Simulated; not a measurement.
# TiS2Br2, r2SCAN: a self-consistent calculation at fixed positions

Program: an electronic-structure code (development build), plane waves with its own PAW datasets. The cell is a known structure type with other elements put in, at an estimated volume. It was generated, and needn't be a real material.

## Input

Lengths are in Å, energies in eV and positions fractional. Keys for the starting density, mixing and convergence are left out.

```yaml
crystal:
  lattice:
    - [4.45207915, 4.45207915, 0.0]
    - [4.45207915, -4.45207915, 0.0]
    - [0.0, 0.0, -4.30107275]
  atoms:
    - { symbol: Ti, position: [0.0, 0.0, 0.0] }
    - { symbol: S, position: [0.25, 0.75, 0.0] }
    - { symbol: S, position: [0.75, 0.25, 0.0] }
    - { symbol: Br, position: [0.233, 0.233, 0.5] }
    - { symbol: Br, position: [0.767, 0.767, 0.5] }
kpoints:
  mp_grid: { grid: [3, 3, 4], shift: [0.5, 0.5, 0.5] }
magnetization:
  spin_polarized: false
scf:
  occupations: { method: fermi_dirac }
  lower_state_search: "off"
hamiltonian:
  pseudopotentials: { kind: paw }
  xc: r2scan
basis:
  ecutwfc: 500
```

## Result

- Free energy: -9902.7187 eV per cell, -1980.5437 eV per atom (its zero depends on the PAW datasets)
- Energy extrapolated to zero smearing: -9902.5847 eV per cell
- Valence electrons: 38
- k-points at the start of the run: 8
- Spin: not polarised

Electrons near each atom are the smooth valence density's integral over a sphere (radii in Å: Ti 1.40, S 1.32, Br 1.40). The spheres may overlap, only waves up to 11 Å⁻¹ are summed, and the values aren't ionic charges.

| Atom | Electrons |
|---|---|
| Ti 1 | 10.73 |
| S 2 | 5.07 |
| S 3 | 5.07 |
| Br 4 | 5.91 |
| Br 5 | 5.91 |

Long-wave Fourier components of the smooth valence density, as its integral over the cell times exp(-iG·r), in electrons:

| h k l | d, Å | Re | Im |
|---|---|---|---|
| 0 1 0 | 6.296 | 11.4 | 0.00 |
| 1 0 0 | 6.296 | 11.4 | 0.00 |
| 1 1 0 | 4.452 | 8.11 | 0.00 |
| 1 -1 0 | 4.452 | 9.98 | 0.00 |
| 0 0 1 | 4.301 | 7.73 | 0.00 |
| 0 1 1 | 3.551 | 7.27 | 0.00 |
| 0 1 -1 | 3.551 | 7.27 | 0.00 |
| 1 0 1 | 3.551 | 7.27 | 0.00 |
| 1 0 -1 | 3.551 | 7.27 | 0.00 |
| 0 2 0 | 3.148 | -4.06 | 0.00 |
| 2 0 0 | 3.148 | -4.06 | 0.00 |
| 1 1 1 | 3.093 | 18.7 | 0.00 |
| 1 1 -1 | 3.093 | 18.7 | 0.00 |
| 1 -1 1 | 3.093 | -4.02 | 0.00 |

This state isn't known to be the ground state.
